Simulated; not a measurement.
# ReO6MgSr2, HSE06: a self-consistent calculation at fixed positions

Program: an electronic-structure code (development build), plane waves with its own PAW datasets. The cell matches entry 1532707 of the Crystallography Open Database, at 0.980 times its volume per atom.

## Input

Lengths are in Å, energies in eV and positions fractional. Keys for the starting density, mixing and convergence are left out.

```yaml
crystal:
  lattice:
    - [0.0, 5.534625, 0.0]
    - [5.534625, 0.0, 0.0]
    - [2.767312, 2.767312, -3.935873]
  atoms:
    - { symbol: Re, position: [0.0, 0.0, 0.0] }
    - { symbol: O, position: [0.2466, 0.2466, 0.0] }
    - { symbol: O, position: [0.2466, 0.7534, 0.0] }
    - { symbol: O, position: [0.7534, 0.7534, 0.0] }
    - { symbol: O, position: [0.7534, 0.2466, 0.0] }
    - { symbol: Mg, position: [0.5, 0.5, 0.0] }
    - { symbol: O, position: [0.2471, 0.2471, 0.5058] }
    - { symbol: O, position: [0.7529, 0.7529, 0.4942] }
    - { symbol: Sr, position: [0.75, 0.25, 0.5] }
    - { symbol: Sr, position: [0.25, 0.75, 0.5] }
kpoints:
  mp_grid: { grid: [2, 2, 3], shift: [0, 0, 0] }
magnetization:
  spin_polarized: false
scf:
  occupations: { method: fermi_dirac }
hamiltonian:
  pseudopotentials: { kind: paw }
  xc: hse06
basis:
  ecutwfc: 420
```

## Result

The hybrid ran on the mesh above. Its free energy and density were then corrected to a 4×4×5 mesh, by adding the change that a PBE run showed between the two meshes.

- Free energy: -23299.1785 eV per cell, -2329.9178 eV per atom (its zero depends on the PAW datasets)
- Valence electrons: 81
- k-points at the start of the run: 6
- Spin: not polarised

Electrons near each atom are the smooth valence density's integral over a sphere (radii in Å: Re 1.40, O 0.95, Mg 1.40, Sr 1.40). The spheres may overlap, only waves up to 11 Å⁻¹ are summed, and the values aren't ionic charges.

| Atom | Electrons |
|---|---|
| Re 1 | 14.53 |
| O 2 | 5.78 |
| O 3 | 5.78 |
| O 4 | 5.78 |
| O 5 | 5.78 |
| Mg 6 | 10.28 |
| O 7 | 5.78 |
| O 8 | 5.78 |
| Sr 9 | 8.02 |
| Sr 10 | 8.02 |

Long-wave Fourier components of the smooth valence density, as the integral over the cell of the density times exp(-iG·r), in electrons:

| h k l | d, Å | Re | Im |
|---|---|---|---|
| 1 0 1 | 4.527 | 3.27 | 0.00 |
| 0 1 0 | 4.527 | 3.27 | 0.00 |
| 0 1 1 | 4.527 | 3.27 | 0.00 |
| 1 0 0 | 4.527 | 3.27 | 0.00 |
| 0 0 1 | 3.936 | 16.2 | 0.00 |
| 1 1 1 | 3.914 | 16.1 | 0.00 |
| 1 -1 0 | 3.914 | 16.1 | 0.00 |
| 1 1 2 | 2.775 | 13.9 | 0.00 |
| 1 1 0 | 2.775 | 13.9 | 0.00 |
| 1 -1 1 | 2.775 | 13.9 | 0.00 |
| 1 -1 -1 | 2.775 | 13.9 | 0.00 |
| 0 2 1 | 2.767 | 13.9 | 0.00 |
| 2 0 1 | 2.767 | 13.9 | 0.00 |
| 0 1 2 | 2.371 | -0.50 | 0.00 |

This state isn't known to be the ground state.
